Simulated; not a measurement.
# LaCu2As2O2, PBE +U: a self-consistent calculation at fixed positions

Program: an electronic-structure code (development build), plane waves with its own PAW datasets. The cell is a crystal's, with a point defect. It was generated, and needn't be a real material.

## Input

Lengths are in Å, energies in eV and positions fractional. Keys for the starting density, mixing and convergence are left out.

```yaml
crystal:
  lattice:
    - [4.214105, -0.036993, 0.053777]
    - [-0.036993, 4.097996, 0.042315]
    - [0.116487, 0.091658, 8.513021]
  atoms:
    - { symbol: La, position: [0.237826, 0.278763, 0.143131] }
    - { symbol: Cu, position: [0.74471, 0.223585, 0.492022], spin: 1, spin_axis: [-0.69672, 0.19061, 0.69156] }
    - { symbol: Cu, position: [0.282479, 0.732833, 0.497616], spin: 1, spin_axis: [-0.97256, -0.23171, -0.02081] }
    - { symbol: As, position: [0.235934, 0.259125, 0.654362] }
    - { symbol: As, position: [0.739389, 0.752349, 0.39783] }
    - { symbol: O, position: [0.749362, 0.227152, 0.989353] }
    - { symbol: O, position: [0.244221, 0.747232, 0.01663] }
kpoints:
  mp_grid: { grid: [4, 5, 2], shift: [0.5, 0.5, 0.0] }
magnetization:
  noncollinear: true
  spin_orbit: false
scf:
  occupations: { method: fermi_dirac, width: 0.1069 }
hamiltonian:
  pseudopotentials: { kind: paw }
  xc: pbe
  hubbard:
    sites: [{ species: Cu, l: d, u_eff: 5.94 }]
    projectors: all-electron-ortho-atomic
basis:
  ecutwfc: 420
```

## Result

- Free energy: -30344.1235 eV per cell, -4334.8748 eV per atom (its zero depends on the PAW datasets)
- Energy extrapolated to zero smearing: -30344.0537 eV per cell
- Valence electrons: 91
- k-points at the start of the run: 40
- Spin: spinor wavefunctions
- Total spin moment of the cell: about (1.1, 0.3, 0.0) μB

Electrons near each atom are the smooth valence density's integral over a sphere (radii in Å: La 1.40, Cu 1.40, As 1.40, O 0.95). The spheres may overlap, only waves up to 11 Å⁻¹ are summed, and the values aren't ionic charges. The spin moments are the program's own, under a smooth weight round each atom that overlaps its neighbours', so an atom can show some of a neighbour's spin and they needn't add up to the total.

| Atom | Electrons | Spin moment (x, y, z), μB |
|---|---|---|
| La 1 | 8.31 | -0.01, 0.00, 0.00 |
| Cu 2 | 19.02 | 0.00, 0.00, 0.00 |
| Cu 3 | 19.03 | 0.00, 0.00, 0.00 |
| As 4 | 13.80 | 0.00, 0.00, 0.00 |
| As 5 | 14.58 | 0.00, 0.00, 0.00 |
| O 6 | 5.35 | 0.74, 0.18, 0.02 |
| O 7 | 5.50 | 0.33, 0.08, 0.01 |

Eigenvalues of the Hubbard occupation matrices (spin and orbital together):

- Cu 2 3d: 0.94 0.94 0.97 0.98 0.98 0.98 0.99 0.99 0.99 0.99
- Cu 3 3d: 0.95 0.95 0.97 0.97 0.98 0.98 0.99 0.99 0.99 0.99

Long-wave Fourier components of the smooth valence density, as its integral over the cell times exp(-iG·r), in electrons:

| h k l | d, Å | Re | Im |
|---|---|---|---|
| 0 0 1 | 8.509 | -38.1 | -5.54 |
| 0 0 2 | 4.255 | 41.0 | -3.95 |
| 1 0 0 | 4.212 | -2.98 | -5.83 |
| 0 1 0 | 4.097 | 0.01 | -5.55 |
| 1 0 1 | 3.816 | 15.7 | -5.59 |
| 1 0 -1 | 3.736 | -7.15 | -7.43 |
| 0 1 1 | 3.723 | 11.4 | -5.95 |
| 0 1 -1 | 3.661 | -12.7 | -6.06 |
| 1 0 2 | 3.034 | -29.6 | 5.61 |
| 0 1 2 | 2.983 | -18.4 | 9.16 |
| 1 -1 0 | 2.964 | -13.5 | 10.2 |
| 1 0 -2 | 2.954 | 21.3 | 9.35 |
| 0 1 -2 | 2.920 | 21.5 | 5.71 |
| 1 1 0 | 2.910 | 13.7 | 1.93 |

This state isn't known to be the ground state.
